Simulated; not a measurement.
# Rh10Pt2P4, a composed functional: a self-consistent calculation at fixed positions

Program: an electronic-structure code (development build), plane waves with its own PAW datasets. The cell is a known structure type with other elements put in, at an estimated volume. It was generated, and needn't be a real material.

## Input

Lengths are in Å, energies in eV and positions fractional. Keys for the starting density, mixing and convergence are left out.

```yaml
crystal:
  lattice:
    - [4.40832963, 0.0, 0.0]
    - [-2.20416531, 3.8177258, 0.0]
    - [0.0, 0.0, 14.63915088]
  atoms:
    - { symbol: Rh, position: [0.3333, 0.6667, 0.549] }
    - { symbol: Rh, position: [0.6666, 0.3333, 0.049] }
    - { symbol: Rh, position: [0.3333, 0.6667, 0.951] }
    - { symbol: Rh, position: [0.6667, 0.3334, 0.451] }
    - { symbol: Rh, position: [0.0, 0.0, 0.1464] }
    - { symbol: Rh, position: [0.0, 0.0, 0.6464] }
    - { symbol: Rh, position: [0.0, 0.0, 0.3536] }
    - { symbol: Rh, position: [0.0, 0.0, 0.8536] }
    - { symbol: Rh, position: [0.3333, 0.6667, 0.75] }
    - { symbol: Rh, position: [0.6666, 0.3333, 0.25] }
    - { symbol: Pt, position: [0.3333, 0.6667, 0.25] }
    - { symbol: Pt, position: [0.6666, 0.3333, 0.75] }
    - { symbol: P, position: [0.3333, 0.6667, 0.3765] }
    - { symbol: P, position: [0.6666, 0.3333, 0.8765] }
    - { symbol: P, position: [0.3333, 0.6667, 0.1235] }
    - { symbol: P, position: [0.6667, 0.3334, 0.6235] }
kpoints:
  mp_grid: { grid: [5, 5, 2], shift: [0.0, 0.0, 0.0] }
magnetization:
  spin_polarized: false
scf:
  occupations: { method: fermi_dirac }
  lower_state_search: "off"
hamiltonian:
  pseudopotentials: { kind: paw }
  xc: { exchange: slater, correlation: none }
basis:
  ecutwfc: 420
```

## Result

- Free energy: -88442.9920 eV per cell, -5527.6870 eV per atom (its zero depends on the PAW datasets)
- Energy extrapolated to zero smearing: -88442.7076 eV per cell
- Valence electrons: 226
- k-points at the start of the run: 26
- Spin: not polarised

Electrons near each atom are the smooth valence density's integral over a sphere (radii in Å: Rh 1.40, Pt 1.40, P 1.39). The spheres may overlap, only waves up to 11 Å⁻¹ are summed, and the values aren't ionic charges.

| Atom | Electrons |
|---|---|
| Rh 1 | 16.02 |
| Rh 2 | 16.02 |
| Rh 3 | 16.02 |
| Rh 4 | 16.02 |
| Rh 5 | 16.13 |
| Rh 6 | 16.13 |
| Rh 7 | 16.13 |
| Rh 8 | 16.13 |
| Rh 9 | 16.31 |
| Rh 10 | 16.31 |
| Pt 11 | 18.37 |
| Pt 12 | 18.37 |
| P 13 | 6.13 |
| P 14 | 6.13 |
| P 15 | 6.13 |
| P 16 | 6.13 |

Long-wave Fourier components of the smooth valence density, as its integral over the cell times exp(-iG·r), in electrons:

| h k l | d, Å | Re | Im |
|---|---|---|---|
| 0 0 2 | 7.320 | -29.2 | 0.00 |
| 0 1 0 | 3.818 | -5.38 | 0.00 |
| 1 -1 0 | 3.818 | -5.41 | -0.02 |
| 1 0 0 | 3.818 | -5.40 | -0.01 |
| 0 1 1 | 3.694 | -6.41 | 0.00 |
| 0 1 -1 | 3.694 | 6.43 | -0.01 |
| 1 -1 1 | 3.694 | -6.42 | 0.00 |
| 1 -1 -1 | 3.694 | 6.42 | 0.00 |
| 1 0 1 | 3.694 | 6.41 | 0.00 |
| 1 0 -1 | 3.694 | -6.43 | -0.01 |
| 0 0 4 | 3.660 | 14.5 | 0.00 |
| 0 1 2 | 3.385 | -7.85 | 0.00 |
| 0 1 -2 | 3.385 | -7.85 | 0.01 |
| 1 -1 2 | 3.385 | -7.84 | 0.00 |

This state isn't known to be the ground state.
